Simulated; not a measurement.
# CsCrP2S7O, r2SCAN: a self-consistent calculation at fixed positions

Program: an electronic-structure code (development build), plane waves with its own PAW datasets. The cell is a crystal's, with a point defect. It was generated, and needn't be a real material.

## Input

Lengths are in Å, energies in eV and positions fractional. Keys for the starting density, mixing and convergence are left out.

```yaml
crystal:
  lattice:
    - [4.315775, 4.821969, -0.061582]
    - [4.295182, -4.803445, 0.00997]
    - [0.932244, 0.052075, -6.840194]
  atoms:
    - { symbol: Cs, position: [0.908571, 0.069562, 0.986097] }
    - { symbol: Cr, position: [0.463043, 0.528216, 0.48803] }
    - { symbol: P, position: [0.91848, 0.663032, 0.572884] }
    - { symbol: P, position: [0.337709, 0.07566, 0.413354] }
    - { symbol: S, position: [0.678191, 0.644324, 0.771767] }
    - { symbol: S, position: [0.360007, 0.346623, 0.240837] }
    - { symbol: S, position: [0.84821, 0.511862, 0.331966] }
    - { symbol: S, position: [0.489852, 0.15955, 0.658572] }
    - { symbol: S, position: [0.185385, 0.549235, 0.691624] }
    - { symbol: S, position: [0.451512, 0.827524, 0.261501] }
    - { symbol: S, position: [0.004951, 0.961536, 0.498356] }
    - { symbol: O, position: [0.259572, 0.578632, 0.016113] }
kpoints:
  mp_grid: { grid: [3, 3, 3], shift: [0.5, 0.5, 0.5] }
magnetization:
  spin_polarized: false
scf:
  occupations: { method: gaussian, width: 0.0231 }
  lower_state_search: "off"
hamiltonian:
  pseudopotentials: { kind: paw }
  xc: r2scan
total_charge: 2
basis:
  ecutwfc: 500
```

## Result

- Free energy: -17504.4785 eV per cell, -1458.7065 eV per atom (its zero depends on the PAW datasets)
- Energy extrapolated to zero smearing: -17504.4764 eV per cell
- Valence electrons: 79
- k-points at the start of the run: 14
- Spin: not polarised

Electrons near each atom are the smooth valence density's integral over a sphere (radii in Å: Cs 1.40, Cr 1.40, P 1.39, S 1.32, O 0.95). The spheres may overlap, only waves up to 11 Å⁻¹ are summed, and the values aren't ionic charges.

| Atom | Electrons |
|---|---|
| Cs 1 | 6.64 |
| Cr 2 | 13.34 |
| P 3 | 5.67 |
| P 4 | 5.14 |
| S 5 | 5.37 |
| S 6 | 5.38 |
| S 7 | 5.22 |
| S 8 | 5.16 |
| S 9 | 5.26 |
| S 10 | 5.20 |
| S 11 | 5.54 |
| O 12 | 5.22 |

Long-wave Fourier components of the smooth valence density, as its integral over the cell times exp(-iG·r), in electrons:

| h k l | d, Å | Re | Im |
|---|---|---|---|
| 0 0 1 | 6.834 | -18.4 | -1.75 |
| 1 0 0 | 6.389 | -10.6 | -7.91 |
| 0 1 0 | 6.375 | -15.4 | 6.63 |
| 1 0 1 | 4.961 | 6.27 | 5.74 |
| 0 1 1 | 4.901 | 6.18 | -3.44 |
| 1 -1 0 | 4.812 | 13.4 | 4.27 |
| 0 1 -1 | 4.454 | 10.1 | -1.88 |
| 1 0 -1 | 4.419 | 14.6 | -2.39 |
| 1 1 0 | 4.263 | 9.02 | 6.87 |
| 1 -1 1 | 3.962 | -8.54 | 11.9 |
| 1 -1 -1 | 3.908 | -9.81 | 11.1 |
| 1 1 1 | 3.870 | -6.78 | 1.34 |
| 0 0 2 | 3.417 | 9.46 | 0.20 |
| 1 1 -1 | 3.408 | 2.82 | 2.62 |

This state isn't known to be the ground state.
